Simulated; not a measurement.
# Ir, r2SCAN: a self-consistent calculation at fixed positions

Program: an electronic-structure code (development build), plane waves with its own PAW datasets. The cell is a known structure type with other elements put in, at an estimated volume. It was generated, and needn't be a real material.

## Input

Lengths are in Å, energies in eV and positions fractional. Keys for the starting density, mixing and convergence are left out.

```yaml
crystal:
  lattice:
    - [0.0, 1.948219, 1.948219]
    - [1.948219, 0.0, 1.948219]
    - [1.948219, 1.948219, 0.0]
  atoms:
    - { symbol: Ir, position: [0.0, 0.0, 0.0] }
kpoints:
  mp_grid: { grid: [8, 8, 8], shift: [0.0, 0.0, 0.0] }
magnetization:
  spin_polarized: false
scf:
  occupations: { method: fermi_dirac }
  lower_state_search: "off"
hamiltonian:
  pseudopotentials: { kind: paw }
  xc: r2scan
basis:
  ecutwfc: 500
```

## Result

- Free energy: -11948.6549 eV per cell, -11948.6549 eV per atom (its zero depends on the PAW datasets)
- Energy extrapolated to zero smearing: -11948.6305 eV per cell
- Valence electrons: 17
- k-points at the start of the run: 29
- Spin: not polarised

Electrons near each atom are the smooth valence density's integral over a sphere (radii in Å: Ir 1.40). The spheres may overlap, only waves up to 11 Å⁻¹ are summed, and the values aren't ionic charges.

| Atom | Electrons |
|---|---|
| Ir 1 | 16.09 |

Long-wave Fourier components of the smooth valence density, as its integral over the cell times exp(-iG·r), in electrons:

| h k l | d, Å | Re | Im |
|---|---|---|---|
| 0 1 0 | 2.250 | 6.90 | 0.00 |
| 1 0 0 | 2.250 | 6.90 | 0.00 |
| 0 0 1 | 2.250 | 6.90 | 0.00 |
| 1 1 1 | 2.250 | 6.90 | 0.00 |
| 1 1 0 | 1.948 | 5.40 | 0.00 |
| 0 1 1 | 1.948 | 5.40 | 0.00 |
| 1 0 1 | 1.948 | 5.40 | 0.00 |
| 1 -1 0 | 1.378 | 2.20 | 0.00 |
| 0 1 -1 | 1.378 | 2.20 | 0.00 |
| 1 0 -1 | 1.378 | 2.20 | 0.00 |
| 1 2 1 | 1.378 | 2.20 | 0.00 |
| 2 1 1 | 1.378 | 2.20 | 0.00 |
| 1 1 2 | 1.378 | 2.20 | 0.00 |
| 0 2 1 | 1.175 | 1.10 | 0.00 |

This state isn't known to be the ground state.
